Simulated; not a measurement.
# HfRh, PBE: a self-consistent calculation at fixed positions

Program: an electronic-structure code (development build), plane waves with its own PAW datasets. The cell is a known structure type with other elements put in, at an estimated volume. It was generated, and needn't be a real material.

## Input

Lengths are in Å, energies in eV and positions fractional. Keys for the starting density, mixing and convergence are left out.

```yaml
crystal:
  lattice:
    - [3.135972, 0.0, 0.0]
    - [0.0, 3.135972, 0.0]
    - [0.0, 0.0, 3.135972]
  atoms:
    - { symbol: Hf, position: [0.0, 0.0, 0.0] }
    - { symbol: Rh, position: [0.5, 0.5, 0.5] }
kpoints:
  mp_grid: { grid: [6, 6, 6], shift: [0.5, 0.5, 0.5] }
magnetization:
  spin_polarized: false
scf:
  occupations: { method: fermi_dirac, width: 0.0361 }
  lower_state_search: "off"
hamiltonian:
  pseudopotentials: { kind: paw }
  xc: pbe
basis:
  ecutwfc: 420
```

## Result

- Free energy: -22125.4999 eV per cell, -11062.7500 eV per atom (its zero depends on the PAW datasets)
- Energy extrapolated to zero smearing: -22125.4912 eV per cell
- Valence electrons: 43
- k-points at the start of the run: 10
- Spin: not polarised

Electrons near each atom are the smooth valence density's integral over a sphere (radii in Å: Hf 1.40, Rh 1.40). The spheres may overlap, only waves up to 11 Å⁻¹ are summed, and the values aren't ionic charges.

| Atom | Electrons |
|---|---|
| Hf 1 | 24.35 |
| Rh 2 | 16.65 |

Long-wave Fourier components of the smooth valence density, as its integral over the cell times exp(-iG·r), in electrons:

| h k l | d, Å | Re | Im |
|---|---|---|---|
| 0 0 1 | 3.136 | 6.78 | 0.00 |
| 0 1 0 | 3.136 | 6.78 | 0.00 |
| 1 0 0 | 3.136 | 6.78 | 0.00 |
| 0 1 1 | 2.217 | 21.3 | 0.00 |
| 0 1 -1 | 2.217 | 21.3 | 0.00 |
| 1 0 1 | 2.217 | 21.3 | 0.00 |
| 1 0 -1 | 2.217 | 21.3 | 0.00 |
| 1 1 0 | 2.217 | 21.3 | 0.00 |
| 1 -1 0 | 2.217 | 21.3 | 0.00 |
| 1 1 1 | 1.811 | 5.14 | 0.00 |
| 1 1 -1 | 1.811 | 5.14 | 0.00 |
| 1 -1 1 | 1.811 | 5.14 | 0.00 |
| 1 -1 -1 | 1.811 | 5.14 | 0.00 |
| 0 0 2 | 1.568 | 12.7 | 0.00 |

This state isn't known to be the ground state.
